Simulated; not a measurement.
# CsBi3, PBE: a self-consistent calculation at fixed positions

Program: an electronic-structure code (development build), plane waves with its own PAW datasets. The cell is a known structure type with other elements put in, at an estimated volume. It was generated, and needn't be a real material.

## Input

Lengths are in Å, energies in eV and positions fractional. Keys for the starting density, mixing and convergence are left out.

```yaml
crystal:
  lattice:
    - [5.259421, 0.0, 0.0]
    - [0.0, 5.259421, 0.0]
    - [0.0, 0.0, 5.259421]
  atoms:
    - { symbol: Cs, position: [0.0, 0.0, 0.0] }
    - { symbol: Bi, position: [0.0, 0.5, 0.5] }
    - { symbol: Bi, position: [0.5, 0.0, 0.5] }
    - { symbol: Bi, position: [0.5, 0.5, 0.0] }
kpoints:
  mp_grid: { grid: [4, 4, 4], shift: [0.0, 0.0, 0.0] }
magnetization:
  spin_polarized: false
scf:
  occupations: { method: fermi_dirac }
  lower_state_search: "off"
hamiltonian:
  pseudopotentials: { kind: paw }
  xc: pbe
basis:
  ecutwfc: 420
```

## Result

- Free energy: -42860.2181 eV per cell, -10715.0545 eV per atom (its zero depends on the PAW datasets)
- Energy extrapolated to zero smearing: -42860.1564 eV per cell
- Valence electrons: 54
- k-points at the start of the run: 10
- Spin: not polarised

Electrons near each atom are the smooth valence density's integral over a sphere (radii in Å: Cs 1.40, Bi 1.40). The spheres may overlap, only waves up to 11 Å⁻¹ are summed, and the values aren't ionic charges.

| Atom | Electrons |
|---|---|
| Cs 1 | 6.76 |
| Bi 2 | 12.71 |
| Bi 3 | 12.71 |
| Bi 4 | 12.71 |

Long-wave Fourier components of the smooth valence density, as its integral over the cell times exp(-iG·r), in electrons:

| h k l | d, Å | Re | Im |
|---|---|---|---|
| 0 0 1 | 5.259 | -5.75 | 0.00 |
| 0 1 0 | 5.259 | -5.75 | 0.00 |
| 1 0 0 | 5.259 | -5.75 | 0.00 |
| 0 1 1 | 3.719 | -5.35 | 0.00 |
| 0 1 -1 | 3.719 | -5.35 | 0.00 |
| 1 0 1 | 3.719 | -5.35 | 0.00 |
| 1 0 -1 | 3.719 | -5.35 | 0.00 |
| 1 1 0 | 3.719 | -5.35 | 0.00 |
| 1 -1 0 | 3.719 | -5.35 | 0.00 |
| 1 1 1 | 3.037 | 26.9 | 0.00 |
| 1 1 -1 | 3.037 | 26.9 | 0.00 |
| 1 -1 1 | 3.037 | 26.9 | 0.00 |
| 1 -1 -1 | 3.037 | 26.9 | 0.00 |
| 0 0 2 | 2.630 | 22.3 | 0.00 |

This state isn't known to be the ground state.
